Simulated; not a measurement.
# Rh6B2Lu2, PBE: a self-consistent calculation at fixed positions

Program: an electronic-structure code (development build), plane waves with its own PAW datasets. The cell is a slab in vacuum. It was generated, and needn't be a real material.

## Input

Lengths are in Å, energies in eV and positions fractional. Keys for the starting density, mixing and convergence are left out.

```yaml
crystal:
  lattice:
    - [5.953175, 0.0, 0.0]
    - [-0.077976, 4.169546, 0.0]
    - [0.0, 0.0, 17.053439]
  atoms:
    - { symbol: Rh, position: [0.148299, 0.006476, 0.126834] }
    - { symbol: Rh, position: [0.626268, 0.989958, 0.298694] }
    - { symbol: Rh, position: [0.843082, 0.523022, 0.048115] }
    - { symbol: Rh, position: [0.384052, 0.536058, 0.227185] }
    - { symbol: Rh, position: [0.369379, 0.464949, 0.045674] }
    - { symbol: Rh, position: [0.859728, 0.492862, 0.233963] }
    - { symbol: B, position: [0.082752, 0.450958, 0.124133] }
    - { symbol: B, position: [0.632689, 0.463833, 0.302689] }
    - { symbol: Lu, position: [0.646456, 0.046741, 0.131206] }
    - { symbol: Lu, position: [0.122406, 0.993835, 0.313646] }
kpoints:
  mp_grid: { grid: [3, 4, 1], shift: [0.0, 0.0, 0.0] }
magnetization:
  spin_polarized: false
scf:
  occupations: { method: fermi_dirac }
  lower_state_search: "off"
hamiltonian:
  pseudopotentials: { kind: paw }
  xc: pbe
basis:
  ecutwfc: 420
```

## Result

- Free energy: -68193.5877 eV per cell, -6819.3588 eV per atom (its zero depends on the PAW datasets)
- Energy extrapolated to zero smearing: -68193.4695 eV per cell
- Valence electrons: 158
- k-points at the start of the run: 7
- Spin: not polarised

Electrons near each atom are the smooth valence density's integral over a sphere (radii in Å: Rh 1.40, B 1.15, Lu 1.40). The spheres may overlap, only waves up to 11 Å⁻¹ are summed, and the values aren't ionic charges.

| Atom | Electrons |
|---|---|
| Rh 1 | 16.38 |
| Rh 2 | 16.52 |
| Rh 3 | 16.28 |
| Rh 4 | 16.34 |
| Rh 5 | 16.09 |
| Rh 6 | 16.63 |
| B 7 | 3.32 |
| B 8 | 3.61 |
| Lu 9 | 22.98 |
| Lu 10 | 22.76 |

Long-wave Fourier components of the smooth valence density, as its integral over the cell times exp(-iG·r), in electrons:

| h k l | d, Å | Re | Im |
|---|---|---|---|
| 0 0 1 | 17.053 | 51.1 | -116 |
| 0 0 2 | 8.527 | -38.3 | -40.0 |
| 1 0 0 | 5.952 | -2.37 | 4.80 |
| 0 0 3 | 5.684 | 12.7 | -2.39 |
| 1 0 1 | 5.620 | -2.66 | 6.90 |
| 1 0 -1 | 5.620 | -9.72 | 4.87 |
| 1 0 2 | 4.881 | 7.74 | 7.56 |
| 1 0 -2 | 4.881 | -9.37 | -9.53 |
| 0 0 4 | 4.263 | 2.90 | -43.6 |
| 0 1 0 | 4.170 | 9.72 | -4.50 |
| 1 0 3 | 4.111 | 8.08 | -7.09 |
| 1 0 -3 | 4.111 | 7.46 | -7.37 |
| 0 1 1 | 4.050 | -19.7 | -23.5 |
| 0 1 -1 | 4.050 | -15.8 | 12.0 |

This state isn't known to be the ground state.
